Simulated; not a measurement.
# In2ZnTb6, PBE: a self-consistent calculation at fixed positions

Program: an electronic-structure code (development build), plane waves with its own PAW datasets. The cell is a known structure type with other elements put in, then strained and with its atoms displaced. It was generated, and needn't be a real material.

## Input

Lengths are in Å, energies in eV and positions fractional. Keys for the starting density, mixing and convergence are left out.

```yaml
crystal:
  lattice:
    - [0.066523, 5.814132, -0.016175]
    - [5.081088, -2.845828, 0.124635]
    - [1.11414, 0.043153, -9.466963]
  atoms:
    - { symbol: In, position: [0.143031, 0.301204, 0.734908] }
    - { symbol: In, position: [0.865449, 0.730577, 0.22636] }
    - { symbol: Zn, position: [0.991231, 0.03478, 0.977429] }
    - { symbol: Tb, position: [0.470616, 0.965814, 0.730981] }
    - { symbol: Tb, position: [0.580545, 0.114653, 0.252062] }
    - { symbol: Tb, position: [0.286748, 0.564893, 0.036313] }
    - { symbol: Tb, position: [0.768156, 0.414171, 0.908059] }
    - { symbol: Tb, position: [0.15435, 0.380675, 0.399223] }
    - { symbol: Tb, position: [0.853978, 0.750789, 0.568898] }
kpoints:
  mp_grid: { grid: [4, 4, 2], shift: [0.0, 0.0, 0.5] }
magnetization:
  spin_polarized: false
scf:
  occupations: { method: fermi_dirac }
  lower_state_search: "off"
hamiltonian:
  pseudopotentials: { kind: paw }
  xc: pbe
basis:
  ecutwfc: 420
```

## Result

- Free energy: -74148.1987 eV per cell, -8238.6887 eV per atom (its zero depends on the PAW datasets)
- Energy extrapolated to zero smearing: -74145.7644 eV per cell
- Valence electrons: 152
- k-points at the start of the run: 16
- Spin: not polarised

Electrons near each atom are the smooth valence density's integral over a sphere (radii in Å: In 1.40, Zn 1.40, Tb 1.40). The spheres may overlap, only waves up to 11 Å⁻¹ are summed, and the values aren't ionic charges.

| Atom | Electrons |
|---|---|
| In 1 | 11.59 |
| In 2 | 11.49 |
| Zn 3 | 11.23 |
| Tb 4 | 16.87 |
| Tb 5 | 16.82 |
| Tb 6 | 16.92 |
| Tb 7 | 16.97 |
| Tb 8 | 16.82 |
| Tb 9 | 16.82 |

Long-wave Fourier components of the smooth valence density, as its integral over the cell times exp(-iG·r), in electrons:

| h k l | d, Å | Re | Im |
|---|---|---|---|
| 0 0 1 | 9.490 | 11.5 | 4.24 |
| 1 0 0 | 5.098 | 11.7 | 4.76 |
| 0 1 0 | 5.092 | -6.46 | -5.69 |
| 1 -1 0 | 5.000 | -5.39 | 9.84 |
| 0 0 2 | 4.745 | -5.79 | 4.85 |
| 0 1 1 | 4.674 | -7.25 | -0.77 |
| 1 0 1 | 4.593 | -2.83 | 0.11 |
| 1 -1 -1 | 4.500 | -12.9 | 2.14 |
| 1 0 -1 | 4.396 | -5.96 | 0.04 |
| 1 -1 1 | 4.351 | -8.01 | 0.80 |
| 0 1 -1 | 4.321 | -7.12 | -11.1 |
| 0 1 2 | 3.647 | 1.28 | -2.03 |
| 1 0 2 | 3.568 | 27.6 | 0.49 |
| 1 -1 -2 | 3.514 | 29.9 | 19.6 |

This state isn't known to be the ground state.
